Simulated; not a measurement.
# PTm3In, PBE: a self-consistent calculation at fixed positions

Program: an electronic-structure code (development build), plane waves with its own PAW datasets. The cell is a known structure type with other elements put in, at an estimated volume. It was generated, and needn't be a real material.

## Input

Lengths are in Å, energies in eV and positions fractional. Keys for the starting density, mixing and convergence are left out.

```yaml
crystal:
  lattice:
    - [4.867561, 0.0, 0.0]
    - [0.0, 4.867561, 0.0]
    - [0.0, 0.0, 4.867561]
  atoms:
    - { symbol: P, position: [0.5, 0.5, 0.5] }
    - { symbol: Tm, position: [0.5, 0.5, 0.0] }
    - { symbol: Tm, position: [0.0, 0.5, 0.5] }
    - { symbol: Tm, position: [0.5, 0.0, 0.5] }
    - { symbol: In, position: [0.0, 0.0, 0.0] }
kpoints:
  mp_grid: { grid: [4, 4, 4], shift: [0.0, 0.0, 0.0] }
magnetization:
  spin_polarized: false
scf:
  occupations: { method: fermi_dirac }
  lower_state_search: "off"
hamiltonian:
  pseudopotentials: { kind: paw }
  xc: pbe
basis:
  ecutwfc: 420
```

## Result

- Free energy: -45089.2814 eV per cell, -9017.8563 eV per atom (its zero depends on the PAW datasets)
- Energy extrapolated to zero smearing: -45088.7495 eV per cell
- Valence electrons: 87
- k-points at the start of the run: 10
- Spin: not polarised

Electrons near each atom are the smooth valence density's integral over a sphere (radii in Å: P 1.39, Tm 1.40, In 1.40). The spheres may overlap, only waves up to 11 Å⁻¹ are summed, and the values aren't ionic charges.

| Atom | Electrons |
|---|---|
| P 1 | 5.55 |
| Tm 2 | 21.13 |
| Tm 3 | 21.13 |
| Tm 4 | 21.13 |
| In 5 | 11.50 |

Long-wave Fourier components of the smooth valence density, as its integral over the cell times exp(-iG·r), in electrons:

| h k l | d, Å | Re | Im |
|---|---|---|---|
| 0 0 1 | 4.868 | -12.6 | 0.00 |
| 0 1 0 | 4.868 | -12.6 | 0.00 |
| 1 0 0 | 4.868 | -12.6 | 0.00 |
| 0 1 1 | 3.442 | -5.96 | 0.00 |
| 0 1 -1 | 3.442 | -5.96 | 0.00 |
| 1 0 1 | 3.442 | -5.96 | 0.00 |
| 1 0 -1 | 3.442 | -5.96 | 0.00 |
| 1 1 0 | 3.442 | -5.96 | 0.00 |
| 1 -1 0 | 3.442 | -5.96 | 0.00 |
| 1 1 1 | 2.810 | 50.9 | 0.00 |
| 1 1 -1 | 2.810 | 50.9 | 0.00 |
| 1 -1 1 | 2.810 | 50.9 | 0.00 |
| 1 -1 -1 | 2.810 | 50.9 | 0.00 |
| 0 0 2 | 2.434 | 48.3 | 0.00 |

This state isn't known to be the ground state.
